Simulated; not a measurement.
# Pb3Sn3, PBE: a self-consistent calculation at fixed positions

Program: an electronic-structure code (development build), plane waves with its own PAW datasets. The cell is a known structure type with other elements put in, then strained and with its atoms displaced. It was generated, and needn't be a real material.

## Input

Lengths are in Å, energies in eV and positions fractional. Keys for the starting density, mixing and convergence are left out.

```yaml
crystal:
  lattice:
    - [5.868769, -0.010131, -0.074487]
    - [-0.006232, 3.643094, 0.02879]
    - [-2.307832, 0.07164, 8.631537]
  atoms:
    - { symbol: Pb, position: [0.211072, 0.562693, 0.269898] }
    - { symbol: Pb, position: [0.779387, 0.434554, 0.674565] }
    - { symbol: Sn, position: [0.260867, 0.023293, 0.658638] }
    - { symbol: Sn, position: [0.752956, 0.965219, 0.372305] }
    - { symbol: Pb, position: [0.499956, 0.519943, 0.002244] }
    - { symbol: Sn, position: [0.069878, 0.931758, 0.999498] }
kpoints:
  mp_grid: { grid: [3, 5, 2], shift: [0.0, 0.0, 0.0] }
magnetization:
  spin_polarized: false
scf:
  occupations: { method: fermi_dirac }
  lower_state_search: "off"
hamiltonian:
  pseudopotentials: { kind: paw }
  xc: pbe
basis:
  ecutwfc: 420
```

## Result

- Free energy: -53790.7288 eV per cell, -8965.1215 eV per atom (its zero depends on the PAW datasets)
- Energy extrapolated to zero smearing: -53790.6720 eV per cell
- Valence electrons: 84
- k-points at the start of the run: 16
- Spin: not polarised

Electrons near each atom are the smooth valence density's integral over a sphere (radii in Å: Pb 1.40, Sn 1.40). The spheres may overlap, only waves up to 11 Å⁻¹ are summed, and the values aren't ionic charges.

| Atom | Electrons |
|---|---|
| Pb 1 | 12.05 |
| Pb 2 | 11.96 |
| Sn 3 | 12.07 |
| Sn 4 | 12.08 |
| Pb 5 | 11.98 |
| Sn 6 | 12.26 |

Long-wave Fourier components of the smooth valence density, as its integral over the cell times exp(-iG·r), in electrons:

| h k l | d, Å | Re | Im |
|---|---|---|---|
| 0 0 1 | 8.601 | 2.28 | 0.11 |
| 1 0 0 | 5.650 | 3.46 | -4.80 |
| 1 0 -1 | 5.447 | 0.92 | -8.85 |
| 0 0 2 | 4.300 | 0.30 | -4.95 |
| 1 0 1 | 4.227 | -3.52 | -10.5 |
| 1 0 -2 | 3.980 | 5.68 | 2.69 |
| 0 1 0 | 3.643 | 1.87 | 5.55 |
| 0 1 1 | 3.373 | 2.11 | 7.39 |
| 0 1 -1 | 3.336 | -15.0 | 3.07 |
| 1 1 0 | 3.063 | 15.3 | -0.88 |
| 1 -1 0 | 3.061 | 6.64 | -5.72 |
| 1 0 2 | 3.048 | -10.3 | 2.59 |
| 1 -1 -1 | 3.041 | -10.6 | -4.11 |
| 1 1 -1 | 3.015 | -9.50 | 0.14 |

This state isn't known to be the ground state.
